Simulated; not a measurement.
# W2C2, PBE: a self-consistent calculation at fixed positions

Program: an electronic-structure code (development build), plane waves with its own PAW datasets. The cell is strained, with displaced atoms. It was generated, and needn't be a real material.

## Input

Lengths are in Å, energies in eV and positions fractional. Keys for the starting density, mixing and convergence are left out.

```yaml
crystal:
  lattice:
    - [2.876988, -0.001621, 0.00146]
    - [-1.438473, 2.480902, 2.8034]
    - [1.441322, -2.493791, 2.816302]
  atoms:
    - { symbol: W, position: [0.976903, 0.99397, 0.958014] }
    - { symbol: W, position: [0.999416, 0.493685, 0.533927] }
    - { symbol: C, position: [0.665545, 0.42755, 0.094258] }
    - { symbol: C, position: [0.666052, 0.863035, 0.568204] }
kpoints:
  mp_grid: { grid: [7, 5, 5], shift: [0.5, 0.0, 0.0] }
magnetization:
  spin_polarized: false
scf:
  occupations: { method: cold, width: 0.0694 }
  lower_state_search: "off"
hamiltonian:
  pseudopotentials: { kind: paw }
  xc: pbe
basis:
  ecutwfc: 420
```

## Result

- Free energy: -21270.3974 eV per cell, -5317.5993 eV per atom (its zero depends on the PAW datasets)
- Energy extrapolated to zero smearing: -21270.3972 eV per cell
- Valence electrons: 36
- k-points at the start of the run: 88
- Spin: not polarised

Electrons near each atom are the smooth valence density's integral over a sphere (radii in Å: W 1.40, C 1.06). The spheres may overlap, only waves up to 11 Å⁻¹ are summed, and the values aren't ionic charges.

| Atom | Electrons |
|---|---|
| W 1 | 13.14 |
| W 2 | 13.37 |
| C 3 | 4.11 |
| C 4 | 4.29 |

Long-wave Fourier components of the smooth valence density, as its integral over the cell times exp(-iG·r), in electrons:

| h k l | d, Å | Re | Im |
|---|---|---|---|
| 0 0 1 | 3.733 | -0.33 | 3.90 |
| 0 1 0 | 3.716 | -0.71 | 0.91 |
| 0 1 1 | 2.810 | 8.96 | 0.19 |
| 1 0 1 | 2.562 | -0.06 | 3.68 |
| 1 -1 0 | 2.560 | 0.78 | 0.76 |
| 1 -1 1 | 2.491 | 8.63 | -2.29 |
| 1 0 0 | 2.489 | 9.52 | 4.07 |
| 0 1 -1 | 2.486 | 9.67 | -3.24 |
| 1 0 2 | 1.867 | 6.60 | 2.51 |
| 0 0 2 | 1.866 | 6.99 | -1.45 |
| 1 -1 -1 | 1.865 | 7.30 | -1.81 |
| 1 1 1 | 1.862 | 7.52 | -0.68 |
| 1 -2 0 | 1.861 | 7.93 | 1.30 |
| 0 2 0 | 1.858 | 7.01 | 2.36 |

This state isn't known to be the ground state.
